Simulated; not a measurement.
# Mn4Si4N7O, PBE: a self-consistent calculation at fixed positions

Program: an electronic-structure code (development build), plane waves with its own PAW datasets. The cell is a crystal's, with a point defect. It was generated, and needn't be a real material.

## Input

Lengths are in Å, energies in eV and positions fractional. Keys for the starting density, mixing and convergence are left out.

```yaml
crystal:
  lattice:
    - [5.265382, 0.050795, -0.066787]
    - [0.06302, 6.061187, 0.113803]
    - [-0.064522, 0.088617, 5.183428]
  atoms:
    - { symbol: Mn, position: [0.08382, 0.635401, 0.980743] }
    - { symbol: Mn, position: [0.915773, 0.384108, 0.48459] }
    - { symbol: Mn, position: [0.420452, 0.138464, 0.488004] }
    - { symbol: Mn, position: [0.585444, 0.863958, 0.008282] }
    - { symbol: Si, position: [0.054707, 0.130163, 0.010838] }
    - { symbol: Si, position: [0.920254, 0.867669, 0.504439] }
    - { symbol: Si, position: [0.429245, 0.650205, 0.520063] }
    - { symbol: Si, position: [0.567552, 0.384134, 0.026338] }
    - { symbol: "N", position: [0.055771, 0.082642, 0.333983] }
    - { symbol: "N", position: [0.954645, 0.934525, 0.846796] }
    - { symbol: "N", position: [0.454449, 0.59306, 0.839778] }
    - { symbol: "N", position: [0.565551, 0.389599, 0.355431] }
    - { symbol: "N", position: [0.090173, 0.643701, 0.416466] }
    - { symbol: O, position: [0.907295, 0.345966, 0.934778] }
    - { symbol: "N", position: [0.391469, 0.14614, 0.894839] }
    - { symbol: "N", position: [0.598764, 0.837506, 0.378875] }
kpoints:
  mp_grid: { grid: [4, 3, 4], shift: [0.0, 0.0, 0.5] }
magnetization:
  spin_polarized: false
scf:
  occupations: { method: fermi_dirac }
  lower_state_search: "off"
hamiltonian:
  pseudopotentials: { kind: paw }
  xc: pbe
basis:
  ecutwfc: 420
```

## Result

- Free energy: -21394.3704 eV per cell, -1337.1481 eV per atom (its zero depends on the PAW datasets)
- Energy extrapolated to zero smearing: -21394.0790 eV per cell
- Valence electrons: 117
- k-points at the start of the run: 24
- Spin: not polarised

Electrons near each atom are the smooth valence density's integral over a sphere (radii in Å: Mn 1.40, Si 1.40, N 1.02, O 0.95). The spheres may overlap, only waves up to 11 Å⁻¹ are summed, and the values aren't ionic charges.

| Atom | Electrons |
|---|---|
| Mn 1 | 14.66 |
| Mn 2 | 14.93 |
| Mn 3 | 14.92 |
| Mn 4 | 14.93 |
| Si 5 | 6.87 |
| Si 6 | 5.44 |
| Si 7 | 5.50 |
| Si 8 | 5.36 |
| N 9 | 5.21 |
| N 10 | 5.25 |
| N 11 | 5.29 |
| N 12 | 5.22 |
| N 13 | 5.18 |
| O 14 | 5.96 |
| N 15 | 4.98 |
| N 16 | 5.26 |

Long-wave Fourier components of the smooth valence density, as its integral over the cell times exp(-iG·r), in electrons:

| h k l | d, Å | Re | Im |
|---|---|---|---|
| 0 1 0 | 6.057 | -1.26 | -0.04 |
| 1 0 0 | 5.263 | 1.25 | 1.33 |
| 0 0 1 | 5.180 | 1.35 | -1.92 |
| 1 1 0 | 4.014 | -18.7 | -1.46 |
| 0 1 1 | 4.009 | -0.50 | 21.7 |
| 1 -1 0 | 3.933 | -18.6 | -0.85 |
| 0 1 -1 | 3.868 | 3.29 | 24.1 |
| 1 0 -1 | 3.740 | -0.81 | -1.06 |
| 1 0 1 | 3.645 | 3.91 | 1.57 |
| 1 -1 -1 | 3.199 | 0.80 | 13.9 |
| 1 1 1 | 3.180 | -1.29 | 10.1 |
| 1 1 -1 | 3.166 | 4.00 | 6.04 |
| 1 -1 1 | 3.070 | -0.18 | 14.6 |
| 0 2 0 | 3.029 | -2.47 | 0.31 |

This state isn't known to be the ground state.
